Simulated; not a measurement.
# Ba2CaOsO6, RPBE: a self-consistent calculation at fixed positions

Program: an electronic-structure code (development build), plane waves with its own PAW datasets. The cell matches entry 1529019 of the Crystallography Open Database, at 1.040 times its volume per atom.

## Input

Lengths are in Å, energies in eV and positions fractional. Keys for the starting density, mixing and convergence are left out.

```yaml
crystal:
  lattice:
    - [0.0, 4.233962, 4.233962]
    - [4.233962, 0.0, 4.233962]
    - [4.233962, 4.233962, 0.0]
  atoms:
    - { symbol: Ba, position: [0.25, 0.25, 0.25] }
    - { symbol: Ba, position: [0.75, 0.75, 0.75] }
    - { symbol: Ca, position: [0.5, 0.5, 0.5] }
    - { symbol: Os, position: [0.0, 0.0, 0.0] }
    - { symbol: O, position: [0.767, 0.233, 0.233] }
    - { symbol: O, position: [0.233, 0.767, 0.233] }
    - { symbol: O, position: [0.233, 0.767, 0.767] }
    - { symbol: O, position: [0.767, 0.233, 0.767] }
    - { symbol: O, position: [0.233, 0.233, 0.767] }
    - { symbol: O, position: [0.767, 0.767, 0.233] }
kpoints:
  mp_grid: { grid: [4, 4, 4], shift: [0.0, 0.0, 0.0] }
magnetization:
  spin_polarized: false
scf:
  occupations: { method: fermi_dirac }
  lower_state_search: "off"
hamiltonian:
  pseudopotentials: { kind: paw }
  xc: rpbe
basis:
  ecutwfc: 420
```

## Result

- Free energy: -28560.0073 eV per cell, -2856.0007 eV per atom (its zero depends on the PAW datasets)
- Energy extrapolated to zero smearing: -28559.8925 eV per cell
- Valence electrons: 82
- k-points at the start of the run: 8
- Spin: not polarised

Electrons near each atom are the smooth valence density's integral over a sphere (radii in Å: Ba 1.40, Ca 1.40, Os 1.40, O 0.95). The spheres may overlap, only waves up to 11 Å⁻¹ are summed, and the values aren't ionic charges.

| Atom | Electrons |
|---|---|
| Ba 1 | 7.35 |
| Ba 2 | 7.35 |
| Ca 3 | 8.83 |
| Os 4 | 15.39 |
| O 5 | 5.67 |
| O 6 | 5.67 |
| O 7 | 5.67 |
| O 8 | 5.67 |
| O 9 | 5.67 |
| O 10 | 5.67 |

Long-wave Fourier components of the smooth valence density, as its integral over the cell times exp(-iG·r), in electrons:

| h k l | d, Å | Re | Im |
|---|---|---|---|
| 0 0 1 | 4.889 | 8.18 | 0.00 |
| 0 1 0 | 4.889 | 8.18 | 0.00 |
| 1 0 0 | 4.889 | 8.18 | 0.00 |
| 1 1 1 | 4.889 | 8.18 | 0.00 |
| 0 1 1 | 4.234 | 18.4 | 0.00 |
| 1 0 1 | 4.234 | 18.4 | 0.00 |
| 1 1 0 | 4.234 | 18.4 | 0.00 |
| 0 1 -1 | 2.994 | 12.7 | 0.00 |
| 1 0 -1 | 2.994 | 12.7 | 0.00 |
| 1 1 2 | 2.994 | 12.7 | 0.00 |
| 1 2 1 | 2.994 | 12.7 | 0.00 |
| 1 -1 0 | 2.994 | 12.7 | 0.00 |
| 2 1 1 | 2.994 | 12.7 | 0.00 |
| 0 1 2 | 2.553 | 1.65 | 0.00 |

This state isn't known to be the ground state.
